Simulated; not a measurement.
# Pb2Tl4Hf2Se8, PBE: a self-consistent calculation at fixed positions

Program: an electronic-structure code (development build), plane waves with its own PAW datasets. The cell is strained, with displaced atoms. It was generated, and needn't be a real material.

## Input

Lengths are in Å, energies in eV and positions fractional. Keys for the starting density, mixing and convergence are left out.

```yaml
crystal:
  lattice:
    - [0.008499, 8.229393, 0.009014]
    - [7.724056, -4.106697, 0.005704]
    - [2.205382, -0.004719, -6.404314]
  atoms:
    - { symbol: Pb, position: [0.625814, 0.007048, 0.740311] }
    - { symbol: Pb, position: [0.382416, 0.021369, 0.243388] }
    - { symbol: Tl, position: [0.623413, 0.4969, 0.766649] }
    - { symbol: Tl, position: [0.128785, 0.49327, 0.753276] }
    - { symbol: Tl, position: [0.360411, 0.502625, 0.215061] }
    - { symbol: Tl, position: [0.859043, 0.47135, 0.274392] }
    - { symbol: Hf, position: [0.126146, 0.015258, 0.727118] }
    - { symbol: Hf, position: [0.893801, 0.023368, 0.234848] }
    - { symbol: Se, position: [0.202909, 0.203248, 0.985957] }
    - { symbol: Se, position: [0.000672, 0.808233, 0.494224] }
    - { symbol: Se, position: [0.799678, 0.802864, 0.990494] }
    - { symbol: Se, position: [0.992296, 0.175963, 0.504699] }
    - { symbol: Se, position: [0.44568, 0.219676, 0.519279] }
    - { symbol: Se, position: [0.225369, 0.774699, 0.957576] }
    - { symbol: Se, position: [0.537293, 0.759192, 0.464084] }
    - { symbol: Se, position: [0.773226, 0.210639, 0.025035] }
kpoints:
  mp_grid: { grid: [3, 3, 3], shift: [0.0, 0.0, 0.5] }
magnetization:
  spin_polarized: false
scf:
  occupations: { method: fermi_dirac }
  lower_state_search: "off"
hamiltonian:
  pseudopotentials: { kind: paw }
  xc: pbe
basis:
  ecutwfc: 420
```

## Result

- Free energy: -144795.1830 eV per cell, -9049.6989 eV per atom (its zero depends on the PAW datasets)
- Energy extrapolated to zero smearing: -144795.1810 eV per cell
- Valence electrons: 260
- k-points at the start of the run: 14
- Spin: not polarised

Electrons near each atom are the smooth valence density's integral over a sphere (radii in Å: Pb 1.40, Tl 1.40, Hf 1.40, Se 1.40). The spheres may overlap, only waves up to 11 Å⁻¹ are summed, and the values aren't ionic charges.

| Atom | Electrons |
|---|---|
| Pb 1 | 11.92 |
| Pb 2 | 11.93 |
| Tl 3 | 11.22 |
| Tl 4 | 11.23 |
| Tl 5 | 11.23 |
| Tl 6 | 11.20 |
| Hf 7 | 24.21 |
| Hf 8 | 24.15 |
| Se 9 | 15.26 |
| Se 10 | 15.19 |
| Se 11 | 15.12 |
| Se 12 | 15.40 |
| Se 13 | 15.20 |
| Se 14 | 15.06 |
| Se 15 | 15.02 |
| Se 16 | 15.24 |

Long-wave Fourier components of the smooth valence density, as its integral over the cell times exp(-iG·r), in electrons:

| h k l | d, Å | Re | Im |
|---|---|---|---|
| 0 1 0 | 7.311 | 57.1 | -9.40 |
| 1 0 0 | 7.180 | 32.0 | -2.92 |
| 1 -1 0 | 7.163 | 34.7 | 4.02 |
| 0 0 1 | 6.407 | 0.45 | 2.32 |
| 0 1 1 | 5.850 | -7.02 | -0.08 |
| 1 -1 -1 | 5.210 | -31.4 | 4.23 |
| 1 0 1 | 5.205 | 29.4 | 2.13 |
| 1 0 -1 | 4.446 | -14.3 | 1.22 |
| 1 -1 1 | 4.434 | 10.4 | 9.21 |
| 1 1 0 | 4.198 | 23.4 | -3.61 |
| 0 1 -1 | 4.191 | -0.94 | -0.87 |
| 1 -2 0 | 4.189 | 20.5 | 0.99 |
| 2 -1 0 | 4.115 | -0.80 | 0.12 |
| 1 1 1 | 4.069 | 14.7 | 1.90 |

This state isn't known to be the ground state.
